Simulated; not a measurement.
# F12Co2Sn2, PBE +U: a self-consistent calculation at fixed positions

Program: an electronic-structure code (development build), plane waves with its own PAW datasets. The cell matches entry 1537435 of the Crystallography Open Database, at 1.000 times its volume per atom.

## Input

Lengths are in Å, energies in eV and positions fractional. Keys for the starting density, mixing and convergence are left out.

```yaml
crystal:
  lattice:
    - [2.60582111, 1.5044754, 4.64490239]
    - [-5.21164223, 3.00895079, 9.28980478]
    - [0.0, -3.00894079, 4.64490239]
  atoms:
    - { symbol: F, position: [0.421, 0.4045, 0.019] }
    - { symbol: F, position: [0.421, 0.9045, 0.019] }
    - { symbol: F, position: [0.019, 0.2105, 0.809] }
    - { symbol: F, position: [0.019, 0.7105, 0.809] }
    - { symbol: F, position: [0.809, 0.0095, 0.421] }
    - { symbol: F, position: [0.809, 0.5095, 0.421] }
    - { symbol: F, position: [0.579, 0.0955, 0.981] }
    - { symbol: F, position: [0.579, 0.5955, 0.981] }
    - { symbol: F, position: [0.981, 0.2895, 0.191] }
    - { symbol: F, position: [0.981, 0.7895, 0.191] }
    - { symbol: F, position: [0.191, 0.4905, 0.579] }
    - { symbol: F, position: [0.191, 0.9905, 0.579] }
    - { symbol: Co, position: [0.5, 0.25, 0.5] }
    - { symbol: Co, position: [0.5, 0.75, 0.5] }
    - { symbol: Sn, position: [0.0, 0.0, 0.0] }
    - { symbol: Sn, position: [0.0, 0.5, 0.0] }
kpoints:
  mp_grid: { grid: [4, 2, 4], shift: [0.5, 0.0, 0.5] }
magnetization:
  spin_polarized: true
scf:
  occupations: { method: methfessel_paxton, width: 0.0147 }
hamiltonian:
  pseudopotentials: { kind: paw }
  xc: pbe
  hubbard:
    projectors: all-electron-ortho-atomic
    sites: [{ species: Co, l: d, u_eff: 1.42 }]
basis:
  ecutwfc: 420
```

## Result

- Free energy: -31998.6484 eV per cell, -1999.9155 eV per atom (its zero depends on the PAW datasets)
- Energy extrapolated to zero smearing: -31998.6484 eV per cell
- Valence electrons: 146
- k-points at the start of the run: 16
- Spin: collinear
- Total spin moment of the cell: about 6.0 μB

Electrons near each atom are the smooth valence density's integral over a sphere (radii in Å: F 0.96, Co 1.39, Sn 1.40). The spheres may overlap, only waves up to 11 Å⁻¹ are summed, and the values aren't ionic charges. The spin moments are the program's own, from other spheres that don't overlap.

| Atom | Electrons | Spin moment, μB |
|---|---|---|
| F 1 | 6.69 | 0.02 |
| F 2 | 6.69 | 0.02 |
| F 3 | 6.69 | 0.02 |
| F 4 | 6.69 | 0.02 |
| F 5 | 6.69 | 0.02 |
| F 6 | 6.69 | 0.02 |
| F 7 | 6.69 | 0.02 |
| F 8 | 6.69 | 0.02 |
| F 9 | 6.69 | 0.02 |
| F 10 | 6.69 | 0.02 |
| F 11 | 6.69 | 0.02 |
| F 12 | 6.69 | 0.02 |
| Co 13 | 15.36 | 2.73 |
| Co 14 | 15.36 | 2.73 |
| Sn 15 | 12.84 | 0.00 |
| Sn 16 | 12.84 | 0.00 |

Long-wave Fourier components of the smooth valence density, as its integral over the cell times exp(-iG·r), in electrons:

| h k l | d, Å | Re | Im |
|---|---|---|---|
| 1 2 1 | 4.645 | -7.33 | 0.00 |
| 1 0 0 | 4.294 | 4.03 | 0.00 |
| 0 2 0 | 4.294 | 4.03 | 0.00 |
| 0 0 1 | 4.294 | 4.03 | 0.00 |
| 1 2 0 | 3.788 | 37.5 | 0.00 |
| 0 2 1 | 3.788 | 37.5 | 0.00 |
| 1 0 1 | 3.788 | 37.5 | 0.00 |
| 1 4 1 | 2.758 | 45.7 | 0.00 |
| 2 2 1 | 2.758 | 45.7 | 0.00 |
| 1 2 2 | 2.758 | 45.7 | 0.00 |
| 1 0 -1 | 2.606 | 10.4 | 0.00 |
| 0 2 -1 | 2.606 | 10.4 | 0.00 |
| 1 -2 0 | 2.606 | 10.4 | 0.00 |
| 2 4 1 | 2.371 | -17.9 | 0.00 |

This state isn't known to be the ground state.
